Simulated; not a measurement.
# Ga8S8, PBE: a self-consistent calculation at fixed positions

Program: an electronic-structure code (development build), plane waves with its own PAW datasets. The cell is a known structure type with other elements put in, then strained and with its atoms displaced. It was generated, and needn't be a real material.

## Input

Lengths are in Å, energies in eV and positions fractional. Keys for the starting density, mixing and convergence are left out.

```yaml
crystal:
  lattice:
    - [3.58516, -0.089702, -0.063093]
    - [-1.870264, 3.152028, 0.030844]
    - [-0.53751, -0.006907, 30.112907]
  atoms:
    - { symbol: Ga, position: [0.986545, 0.018923, 0.04328] }
    - { symbol: Ga, position: [0.97768, 0.997975, 0.540799] }
    - { symbol: S, position: [0.675893, 0.375801, 0.928785] }
    - { symbol: S, position: [0.323941, 0.656114, 0.419677] }
    - { symbol: Ga, position: [0.379927, 0.698133, 0.20518] }
    - { symbol: Ga, position: [0.680471, 0.342496, 0.71266] }
    - { symbol: Ga, position: [0.378519, 0.708338, 0.288627] }
    - { symbol: Ga, position: [0.748286, 0.379428, 0.791271] }
    - { symbol: Ga, position: [0.963464, 0.989567, 0.96139] }
    - { symbol: Ga, position: [0.989044, 0.01633, 0.464626] }
    - { symbol: S, position: [0.941301, 0.976153, 0.175451] }
    - { symbol: S, position: [0.96773, 0.963538, 0.679168] }
    - { symbol: S, position: [0.031996, 0.000476, 0.324986] }
    - { symbol: S, position: [0.015444, 0.958475, 0.82631] }
    - { symbol: S, position: [0.687798, 0.335838, 0.07695] }
    - { symbol: S, position: [0.328943, 0.671824, 0.570315] }
kpoints:
  mp_grid: { grid: [6, 6, 1], shift: [0.0, 0.0, 0.5] }
magnetization:
  spin_polarized: false
scf:
  occupations: { method: fermi_dirac }
  lower_state_search: "off"
hamiltonian:
  pseudopotentials: { kind: paw }
  xc: pbe
basis:
  ecutwfc: 420
```

## Result

- Free energy: -37488.2746 eV per cell, -2343.0172 eV per atom (its zero depends on the PAW datasets)
- Energy extrapolated to zero smearing: -37488.2724 eV per cell
- Valence electrons: 152
- k-points at the start of the run: 20
- Spin: not polarised

Electrons near each atom are the smooth valence density's integral over a sphere (radii in Å: Ga 1.40, S 1.32). The spheres may overlap, only waves up to 11 Å⁻¹ are summed, and the values aren't ionic charges.

| Atom | Electrons |
|---|---|
| Ga 1 | 12.30 |
| Ga 2 | 12.51 |
| S 3 | 5.47 |
| S 4 | 5.25 |
| Ga 5 | 12.56 |
| Ga 6 | 12.37 |
| Ga 7 | 12.23 |
| Ga 8 | 12.38 |
| Ga 9 | 12.36 |
| Ga 10 | 12.12 |
| S 11 | 5.66 |
| S 12 | 5.45 |
| S 13 | 5.39 |
| S 14 | 5.47 |
| S 15 | 5.43 |
| S 16 | 5.51 |

Long-wave Fourier components of the smooth valence density, as its integral over the cell times exp(-iG·r), in electrons:

| h k l | d, Å | Re | Im |
|---|---|---|---|
| 0 0 1 | 30.099 | 0.89 | -0.34 |
| 0 0 2 | 15.049 | 0.17 | -1.24 |
| 0 0 3 | 10.033 | -2.42 | -1.18 |
| 0 0 4 | 7.525 | 39.0 | -1.33 |
| 0 0 5 | 6.020 | -1.18 | 3.82 |
| 0 0 6 | 5.016 | 1.66 | -1.75 |
| 0 0 7 | 4.300 | -0.82 | 0.76 |
| 0 0 8 | 3.762 | -56.4 | 1.50 |
| 0 0 9 | 3.344 | -6.91 | 2.91 |
| 1 -1 0 | 3.171 | 23.0 | 6.83 |
| 1 -1 -1 | 3.163 | -32.4 | -5.50 |
| 1 -1 1 | 3.143 | 31.6 | -10.2 |
| 1 -1 -2 | 3.122 | 36.8 | 5.64 |
| 0 1 0 | 3.104 | 24.6 | 4.50 |

This state isn't known to be the ground state.
